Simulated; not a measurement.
# S2LaRb, r2SCAN: a self-consistent calculation at fixed positions

Program: an electronic-structure code (development build), plane waves with its own PAW datasets. The cell is a known structure type with other elements put in, then strained and with its atoms displaced. It was generated, and needn't be a real material.

## Input

Lengths are in Å, energies in eV and positions fractional. Keys for the starting density, mixing and convergence are left out.

```yaml
crystal:
  lattice:
    - [4.602028, -0.02679, -0.017334]
    - [-2.324215, 3.80517, 0.0559]
    - [-2.338455, 1.370791, 7.740201]
  atoms:
    - { symbol: S, position: [0.229545, 0.762585, 0.709397] }
    - { symbol: S, position: [0.76253, 0.235067, 0.28486] }
    - { symbol: La, position: [0.491947, 0.500411, 0.495389] }
    - { symbol: Rb, position: [0.003512, 0.008681, 0.996327] }
kpoints:
  mp_grid: { grid: [5, 5, 3], shift: [0.0, 0.0, 0.5] }
magnetization:
  spin_polarized: false
scf:
  occupations: { method: fermi_dirac }
  lower_state_search: "off"
hamiltonian:
  pseudopotentials: { kind: paw }
  xc: r2scan
basis:
  ecutwfc: 500
```

## Result

- Free energy: -11362.7238 eV per cell, -2840.6810 eV per atom (its zero depends on the PAW datasets)
- Energy extrapolated to zero smearing: -11362.7238 eV per cell
- Valence electrons: 32
- k-points at the start of the run: 38
- Spin: not polarised

Electrons near each atom are the smooth valence density's integral over a sphere (radii in Å: S 1.32, La 1.40, Rb 1.40). The spheres may overlap, only waves up to 11 Å⁻¹ are summed, and the values aren't ionic charges.

| Atom | Electrons |
|---|---|
| S 1 | 5.29 |
| S 2 | 5.30 |
| La 3 | 8.01 |
| Rb 4 | 7.47 |

Long-wave Fourier components of the smooth valence density, as its integral over the cell times exp(-iG·r), in electrons:

| h k l | d, Å | Re | Im |
|---|---|---|---|
| 0 0 1 | 7.714 | -3.86 | -0.12 |
| 1 -1 -1 | 3.910 | 0.23 | -0.09 |
| 1 0 0 | 3.863 | 0.70 | -0.38 |
| 0 0 2 | 3.857 | 4.23 | 0.33 |
| 0 1 0 | 3.726 | 0.62 | -0.27 |
| 1 -1 0 | 3.720 | 3.37 | 0.33 |
| 1 0 -1 | 3.700 | 3.30 | -0.17 |
| 0 1 1 | 3.629 | 3.29 | -0.21 |
| 1 -1 -2 | 3.294 | 15.3 | -0.20 |
| 1 0 1 | 3.251 | 14.9 | 0.61 |
| 0 1 -1 | 3.136 | 14.1 | -0.53 |
| 1 0 -2 | 2.979 | 2.15 | -0.28 |
| 1 -1 1 | 2.978 | 2.45 | -0.02 |
| 0 1 2 | 2.969 | 2.22 | -0.17 |

This state isn't known to be the ground state.
